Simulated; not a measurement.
# W2Mg2H, PBE: a self-consistent calculation at fixed positions

Program: an electronic-structure code (development build), plane waves with its own PAW datasets. The cell is a crystal's, with a point defect. It was generated, and needn't be a real material.

## Input

Lengths are in Å, energies in eV and positions fractional. Keys for the starting density, mixing and convergence are left out.

```yaml
crystal:
  lattice:
    - [4.912326, 0.033092, 0.065576]
    - [0.040022, 5.94892, -0.070181]
    - [0.098684, -0.060804, 5.163427]
  atoms:
    - { symbol: W, position: [0.008323, 0.167102, 0.251108] }
    - { symbol: W, position: [0.973778, 0.799785, 0.774997] }
    - { symbol: Mg, position: [0.505985, 0.673448, 0.279675] }
    - { symbol: Mg, position: [0.477853, 0.3092, 0.747972] }
    - { symbol: H, position: [0.97588, 0.350286, 0.722652] }
kpoints:
  mp_grid: { grid: [4, 3, 4], shift: [0.0, 0.0, 0.5] }
magnetization:
  spin_polarized: false
scf:
  occupations: { method: fermi_dirac }
  lower_state_search: "off"
hamiltonian:
  pseudopotentials: { kind: paw }
  xc: pbe
basis:
  ecutwfc: 420
```

## Result

- Free energy: -24620.5574 eV per cell, -4924.1115 eV per atom (its zero depends on the PAW datasets)
- Energy extrapolated to zero smearing: -24620.4228 eV per cell
- Valence electrons: 49
- k-points at the start of the run: 24
- Spin: not polarised

Electrons near each atom are the smooth valence density's integral over a sphere (radii in Å: W 1.40, Mg 1.40, H 0.66). The spheres may overlap, only waves up to 11 Å⁻¹ are summed, and the values aren't ionic charges.

| Atom | Electrons |
|---|---|
| W 1 | 11.70 |
| W 2 | 11.70 |
| Mg 3 | 8.58 |
| Mg 4 | 8.57 |
| H 5 | 0.51 |

Long-wave Fourier components of the smooth valence density, as its integral over the cell times exp(-iG·r), in electrons:

| h k l | d, Å | Re | Im |
|---|---|---|---|
| 0 1 0 | 5.947 | 1.65 | -0.10 |
| 0 0 1 | 5.160 | -0.18 | 0.83 |
| 1 0 0 | 4.910 | 5.35 | 0.47 |
| 0 1 -1 | 3.945 | 3.28 | 1.92 |
| 0 1 1 | 3.853 | -0.65 | -1.18 |
| 1 1 0 | 3.813 | 10.2 | 0.75 |
| 1 -1 0 | 3.760 | 16.1 | 0.06 |
| 1 0 1 | 3.617 | 2.04 | 0.61 |
| 1 0 -1 | 3.500 | 3.18 | -0.27 |
| 1 -1 1 | 3.099 | 24.3 | -3.35 |
| 1 1 1 | 3.081 | -26.7 | -1.52 |
| 1 1 -1 | 3.052 | 25.7 | 6.25 |
| 1 -1 -1 | 2.983 | -23.8 | -1.08 |
| 0 2 0 | 2.974 | -18.5 | -2.32 |

This state isn't known to be the ground state.
